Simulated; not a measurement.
# Pd6Cd2Ge2, HSE06: a self-consistent calculation at fixed positions

Program: an electronic-structure code (development build), plane waves with its own PAW datasets. The cell is a known structure type with other elements put in, at an estimated volume. It was generated, and needn't be a real material.

## Input

Lengths are in Å, energies in eV and positions fractional. Keys for the starting density, mixing and convergence are left out.

```yaml
crystal:
  lattice:
    - [2.805675, 4.859572, 0.0]
    - [-2.805675, 4.859572, 0.0]
    - [0.0, -3.239711, 5.47767]
  atoms:
    - { symbol: Pd, position: [0.5621, 0.9638, 0.7149] }
    - { symbol: Pd, position: [0.189, 0.5621, 0.7149] }
    - { symbol: Pd, position: [0.9638, 0.189, 0.7149] }
    - { symbol: Pd, position: [0.4379, 0.0362, 0.2851] }
    - { symbol: Pd, position: [0.811, 0.4379, 0.2851] }
    - { symbol: Pd, position: [0.0362, 0.811, 0.2851] }
    - { symbol: Cd, position: [0.36694, 0.36694, 0.10082] }
    - { symbol: Cd, position: [0.63306, 0.63306, 0.89918] }
    - { symbol: Ge, position: [0.15927, 0.15927, 0.47781] }
    - { symbol: Ge, position: [0.84073, 0.84073, 0.52219] }
kpoints:
  mp_grid: { grid: [2, 2, 2], shift: [0, 0, 0] }
magnetization:
  spin_polarized: false
scf:
  occupations: { method: fermi_dirac }
hamiltonian:
  pseudopotentials: { kind: paw }
  xc: hse06
basis:
  ecutwfc: 420
```

## Result

The hybrid ran on the mesh above. Its free energy and density were then corrected to a 4×4×4 mesh, by adding the change that a PBE run showed between the two meshes.

- Free energy: -66951.6339 eV per cell, -6695.1634 eV per atom (its zero depends on the PAW datasets)
- Valence electrons: 176
- k-points at the start of the run: 4
- Spin: not polarised

Electrons near each atom are the smooth valence density's integral over a sphere (radii in Å: Pd 1.40, Cd 1.40, Ge 1.40). The spheres may overlap, only waves up to 11 Å⁻¹ are summed, and the values aren't ionic charges.

| Atom | Electrons |
|---|---|
| Pd 1 | 18.06 |
| Pd 2 | 18.06 |
| Pd 3 | 18.06 |
| Pd 4 | 18.06 |
| Pd 5 | 18.06 |
| Pd 6 | 18.06 |
| Cd 7 | 19.22 |
| Cd 8 | 19.22 |
| Ge 9 | 15.81 |
| Ge 10 | 15.81 |

Long-wave Fourier components of the smooth valence density, as its integral over the cell times exp(-iG·r), in electrons:

| h k l | d, Å | Re | Im |
|---|---|---|---|
| 0 0 1 | 5.478 | -16.7 | 0.00 |
| 0 1 0 | 4.660 | 2.92 | 0.00 |
| 1 0 0 | 4.660 | 2.92 | 0.00 |
| 1 1 -1 | 4.660 | 2.92 | 0.00 |
| 1 1 0 | 4.183 | -24.2 | 0.00 |
| 0 1 -1 | 4.183 | -24.2 | 0.00 |
| 1 0 -1 | 4.183 | -24.2 | 0.00 |
| 0 1 1 | 3.137 | -34.6 | 0.00 |
| 1 0 1 | 3.137 | -34.6 | 0.00 |
| 1 1 -2 | 3.137 | -34.6 | 0.00 |
| 1 2 -1 | 2.806 | 14.2 | 0.00 |
| 1 -1 0 | 2.806 | 14.2 | 0.00 |
| 2 1 -1 | 2.806 | 14.2 | 0.00 |
| 0 0 2 | 2.739 | -33.3 | 0.00 |

This state isn't known to be the ground state.
